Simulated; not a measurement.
# ZnAgF3Mn, PBE: a self-consistent calculation at fixed positions

Program: an electronic-structure code (development build), plane waves with its own PAW datasets. The cell is a crystal's, with a point defect. It was generated, and needn't be a real material.

## Input

Lengths are in Å, energies in eV and positions fractional. Keys for the starting density, mixing and convergence are left out.

```yaml
crystal:
  lattice:
    - [4.106767, -0.062224, 0.004778]
    - [-0.062224, 4.15, -0.016338]
    - [0.004778, -0.016338, 4.072743]
  atoms:
    - { symbol: Zn, position: [0.491807, 0.500594, 0.499637] }
    - { symbol: Ag, position: [0.994983, 0.999251, 0.000895] }
    - { symbol: F, position: [0.505207, 0.500899, 0.008213] }
    - { symbol: F, position: [0.991926, 0.491832, 0.503237] }
    - { symbol: F, position: [0.502881, 0.997364, 0.505026] }
    - { symbol: Mn, position: [0.837798, 0.148263, 0.504926], spin: 4.5 }
kpoints:
  mp_grid: { grid: [5, 4, 5], shift: [0.5, 0.5, 0.5] }
magnetization:
  spin_polarized: true
scf:
  occupations: { method: gaussian, width: 0.184 }
hamiltonian:
  pseudopotentials: { kind: paw }
  xc: pbe
total_charge: -1
basis:
  ecutwfc: 420
```

## Result

- Free energy: -17211.0556 eV per cell, -2868.5093 eV per atom (its zero depends on the PAW datasets)
- Energy extrapolated to zero smearing: -17211.0380 eV per cell
- Valence electrons: 68
- k-points at the start of the run: 50
- Spin: collinear
- Total spin moment of the cell: about 2.6 μB

Electrons near each atom are the smooth valence density's integral over a sphere (radii in Å: Zn 1.40, Ag 1.40, F 0.96, Mn 1.40). The spheres may overlap, only waves up to 11 Å⁻¹ are summed, and the values aren't ionic charges. The spin moments are the program's own, from other spheres that don't overlap.

| Atom | Electrons | Spin moment, μB |
|---|---|---|
| Zn 1 | 12.12 | 0.00 |
| Ag 2 | 18.55 | 0.08 |
| F 3 | 6.74 | 0.00 |
| F 4 | 7.07 | 0.08 |
| F 5 | 7.15 | 0.08 |
| Mn 6 | 18.94 | 1.55 |

Long-wave Fourier components of the smooth valence density, as its integral over the cell times exp(-iG·r), in electrons:

| h k l | d, Å | Re | Im |
|---|---|---|---|
| 0 1 0 | 4.149 | 6.70 | -9.96 |
| 1 0 0 | 4.105 | 5.78 | 11.0 |
| 0 0 1 | 4.073 | -12.6 | 0.27 |
| 1 -1 0 | 2.963 | 11.8 | 10.5 |
| 0 1 -1 | 2.918 | 8.89 | 8.06 |
| 0 1 1 | 2.895 | 9.35 | 8.96 |
| 1 0 1 | 2.894 | 9.55 | -7.81 |
| 1 0 -1 | 2.888 | 10.1 | -8.46 |
| 1 1 0 | 2.875 | 25.7 | 1.02 |
| 1 -1 1 | 2.404 | 20.3 | -9.24 |
| 1 -1 -1 | 2.388 | 20.7 | -7.87 |
| 1 1 -1 | 2.353 | 7.88 | -0.21 |
| 1 1 1 | 2.344 | 7.80 | -0.76 |
| 0 2 0 | 2.074 | 25.6 | -7.00 |

This state isn't known to be the ground state.
